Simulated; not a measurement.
# ReBr6Sr2Er, PBE: a self-consistent calculation at fixed positions

Program: an electronic-structure code (development build), plane waves with its own PAW datasets. The cell is a known structure type with other elements put in, then strained and with its atoms displaced. It was generated, and needn't be a real material.

## Input

Lengths are in Å, energies in eV and positions fractional. Keys for the starting density, mixing and convergence are left out.

```yaml
crystal:
  lattice:
    - [0.079516, 5.169309, 5.047907]
    - [4.986693, 0.080459, 5.046964]
    - [5.011545, 5.193218, 0.055608]
  atoms:
    - { symbol: Re, position: [0.009867, 0.993563, 0.998824] }
    - { symbol: Br, position: [0.745316, 0.252617, 0.250774] }
    - { symbol: Br, position: [0.256828, 0.742618, 0.24889] }
    - { symbol: Br, position: [0.250471, 0.753882, 0.746838] }
    - { symbol: Br, position: [0.748612, 0.258804, 0.75262] }
    - { symbol: Br, position: [0.255227, 0.249681, 0.749077] }
    - { symbol: Br, position: [0.750512, 0.752767, 0.243403] }
    - { symbol: Sr, position: [0.247946, 0.256805, 0.246637] }
    - { symbol: Sr, position: [0.757442, 0.740717, 0.748421] }
    - { symbol: Er, position: [0.502803, 0.502217, 0.49971] }
kpoints:
  mp_grid: { grid: [3, 3, 3], shift: [0.5, 0.5, 0.0] }
magnetization:
  spin_polarized: false
scf:
  occupations: { method: fermi_dirac }
  lower_state_search: "off"
hamiltonian:
  pseudopotentials: { kind: paw }
  xc: pbe
basis:
  ecutwfc: 420
```

## Result

- Free energy: -46748.1575 eV per cell, -4674.8157 eV per atom (its zero depends on the PAW datasets)
- Energy extrapolated to zero smearing: -46747.8860 eV per cell
- Valence electrons: 99
- k-points at the start of the run: 14
- Spin: not polarised

Electrons near each atom are the smooth valence density's integral over a sphere (radii in Å: Re 1.40, Br 1.40, Sr 1.40, Er 1.40). The spheres may overlap, only waves up to 11 Å⁻¹ are summed, and the values aren't ionic charges.

| Atom | Electrons |
|---|---|
| Re 1 | 13.84 |
| Br 2 | 6.32 |
| Br 3 | 6.28 |
| Br 4 | 6.37 |
| Br 5 | 6.25 |
| Br 6 | 6.31 |
| Br 7 | 6.31 |
| Sr 8 | 7.92 |
| Sr 9 | 7.92 |
| Er 10 | 20.71 |

Long-wave Fourier components of the smooth valence density, as its integral over the cell times exp(-iG·r), in electrons:

| h k l | d, Å | Re | Im |
|---|---|---|---|
| 1 1 1 | 5.901 | -6.18 | 0.38 |
| 0 0 1 | 5.814 | -6.38 | 0.06 |
| 0 1 0 | 5.778 | -7.85 | 0.78 |
| 1 0 0 | 5.777 | -6.85 | -0.45 |
| 1 0 1 | 5.140 | 27.0 | -0.44 |
| 1 1 0 | 5.019 | 26.8 | -0.75 |
| 0 1 1 | 4.958 | 26.6 | 0.22 |
| 2 1 1 | 3.611 | 29.6 | -1.06 |
| 1 1 2 | 3.606 | 29.5 | 0.06 |
| 0 1 -1 | 3.571 | 29.4 | 0.02 |
| 1 2 1 | 3.547 | 29.2 | -0.29 |
| 1 -1 0 | 3.532 | 29.1 | -1.57 |
| 1 0 -1 | 3.509 | 29.0 | -1.16 |
| 2 1 2 | 3.113 | -6.57 | 0.08 |

This state isn't known to be the ground state.
